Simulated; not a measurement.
# Si4Li4Ga4, r2SCAN: a self-consistent calculation at fixed positions

Program: an electronic-structure code (development build), plane waves with its own PAW datasets. The cell is strained, with displaced atoms. It was generated, and needn't be a real material.

## Input

Lengths are in Å, energies in eV and positions fractional. Keys for the starting density, mixing and convergence are left out.

```yaml
crystal:
  lattice:
    - [-3.169855, 2.930235, 6.16545]
    - [3.061627, -2.984154, 6.138295]
    - [3.134815, 2.976268, -0.040537]
  atoms:
    - { symbol: Si, position: [0.243094, 0.273216, 0.994603] }
    - { symbol: Si, position: [0.264092, 0.747836, 0.48797] }
    - { symbol: Si, position: [0.77618, 0.247668, 0.492987] }
    - { symbol: Si, position: [0.768814, 0.737132, 0.997656] }
    - { symbol: Li, position: [0.990344, 0.000219, 0.992383] }
    - { symbol: Li, position: [0.018776, 0.505239, 0.474027] }
    - { symbol: Li, position: [0.500742, 0.018291, 0.518203] }
    - { symbol: Li, position: [0.488119, 0.522655, 0.987613] }
    - { symbol: Ga, position: [0.125611, 0.142603, 0.485712] }
    - { symbol: Ga, position: [0.113864, 0.624792, 0.014121] }
    - { symbol: Ga, position: [0.615747, 0.120357, 0.986203] }
    - { symbol: Ga, position: [0.623445, 0.623017, 0.489398] }
kpoints:
  mp_grid: { grid: [3, 3, 4], shift: [0.5, 0.0, 0.0] }
magnetization:
  spin_polarized: false
scf:
  occupations: { method: cold, width: 0.0407 }
  lower_state_search: "off"
hamiltonian:
  pseudopotentials: { kind: paw }
  xc: r2scan
basis:
  ecutwfc: 500
```

## Result

- Free energy: -18538.8674 eV per cell, -1544.9056 eV per atom (its zero depends on the PAW datasets)
- Energy extrapolated to zero smearing: -18538.8675 eV per cell
- Valence electrons: 80
- k-points at the start of the run: 19
- Spin: not polarised

Electrons near each atom are the smooth valence density's integral over a sphere (radii in Å: Si 1.40, Li 1.40, Ga 1.40). The spheres may overlap, only waves up to 11 Å⁻¹ are summed, and the values aren't ionic charges.

| Atom | Electrons |
|---|---|
| Si 1 | 3.18 |
| Si 2 | 3.08 |
| Si 3 | 3.09 |
| Si 4 | 3.15 |
| Li 5 | 2.63 |
| Li 6 | 2.78 |
| Li 7 | 2.67 |
| Li 8 | 2.67 |
| Ga 9 | 12.10 |
| Ga 10 | 12.21 |
| Ga 11 | 12.01 |
| Ga 12 | 12.08 |

Long-wave Fourier components of the smooth valence density, as the integral over the cell of the density times exp(-iG·r), in electrons:

| h k l | d, Å | Re | Im |
|---|---|---|---|
| 1 0 0 | 7.056 | 0.71 | -0.35 |
| 0 1 0 | 7.019 | -1.57 | -0.59 |
| 1 1 0 | 6.151 | -2.89 | 0.42 |
| 0 0 1 | 4.316 | 0.01 | -1.67 |
| 1 -1 0 | 4.290 | -0.14 | 1.23 |
| 1 0 -1 | 3.772 | 1.76 | 2.52 |
| 0 1 1 | 3.730 | 1.86 | 3.21 |
| 2 1 0 | 3.708 | -0.88 | 1.59 |
| 1 2 0 | 3.692 | -1.57 | 2.91 |
| 0 1 -1 | 3.625 | -0.30 | -0.18 |
| 1 0 1 | 3.598 | -1.03 | -1.72 |
| 1 1 -1 | 3.564 | 2.33 | 39.3 |
| 2 0 0 | 3.528 | 4.21 | -38.2 |
| 0 2 0 | 3.510 | 0.30 | -40.2 |

This state isn't known to be the ground state.
